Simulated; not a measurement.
# Na4HgP2, r2SCAN: a self-consistent calculation at fixed positions

Program: an electronic-structure code (development build), plane waves with its own PAW datasets. The cell matches entry 7222946 of the Crystallography Open Database, at 1.050 times its volume per atom.

## Input

Lengths are in Å, energies in eV and positions fractional. Keys for the starting density, mixing and convergence are left out.

```yaml
crystal:
  lattice:
    - [5.089814, 0.0, 0.0]
    - [-2.544907, 4.407913, 0.0]
    - [0.0, -2.938605, 8.620903]
  atoms:
    - { symbol: Na, position: [0.2075, 0.415, 0.6225] }
    - { symbol: Na, position: [0.7925, 0.585, 0.3775] }
    - { symbol: Hg, position: [0.0, 0.0, 0.0] }
    - { symbol: P, position: [0.0933, 0.1866, 0.2799] }
    - { symbol: P, position: [0.9067, 0.8134, 0.7201] }
    - { symbol: Na, position: [0.4019, 0.8038, 0.2057] }
    - { symbol: Na, position: [0.5981, 0.1962, 0.7943] }
kpoints:
  mp_grid: { grid: [4, 4, 2], shift: [0.0, 0.5, 0.0] }
magnetization:
  spin_polarized: false
scf:
  occupations: { method: fermi_dirac }
  lower_state_search: "off"
hamiltonian:
  pseudopotentials: { kind: paw }
  xc: r2scan
basis:
  ecutwfc: 500
```

## Result

- Free energy: -21303.8731 eV per cell, -3043.4104 eV per atom (its zero depends on the PAW datasets)
- Energy extrapolated to zero smearing: -21303.8729 eV per cell
- Valence electrons: 66
- k-points at the start of the run: 12
- Spin: not polarised

Electrons near each atom are the smooth valence density's integral over a sphere (radii in Å: Na 1.40, Hg 1.40, P 1.39). The spheres may overlap, only waves up to 11 Å⁻¹ are summed, and the values aren't ionic charges.

| Atom | Electrons |
|---|---|
| Na 1 | 8.24 |
| Na 2 | 8.24 |
| Hg 3 | 18.72 |
| P 4 | 4.43 |
| P 5 | 4.43 |
| Na 6 | 8.24 |
| Na 7 | 8.24 |

Long-wave Fourier components of the smooth valence density, as its integral over the cell times exp(-iG·r), in electrons:

| h k l | d, Å | Re | Im |
|---|---|---|---|
| 0 0 1 | 8.621 | 9.45 | 0.00 |
| 0 1 -1 | 4.345 | 12.9 | 0.00 |
| 1 0 0 | 4.345 | 12.9 | 0.00 |
| 1 -1 0 | 4.345 | 12.9 | 0.00 |
| 0 0 2 | 4.311 | -2.93 | 0.00 |
| 0 1 0 | 4.172 | 10.0 | 0.00 |
| 1 0 -1 | 4.172 | 10.0 | 0.00 |
| 1 -1 1 | 4.172 | 10.0 | 0.00 |
| 0 1 -2 | 3.642 | 6.45 | 0.00 |
| 1 0 1 | 3.642 | 6.45 | 0.00 |
| 1 -1 -1 | 3.642 | 6.45 | 0.00 |
| 1 0 -2 | 3.355 | 36.5 | 0.00 |
| 1 -1 2 | 3.355 | 36.5 | 0.00 |
| 0 1 1 | 3.355 | 36.5 | 0.00 |

This state isn't known to be the ground state.
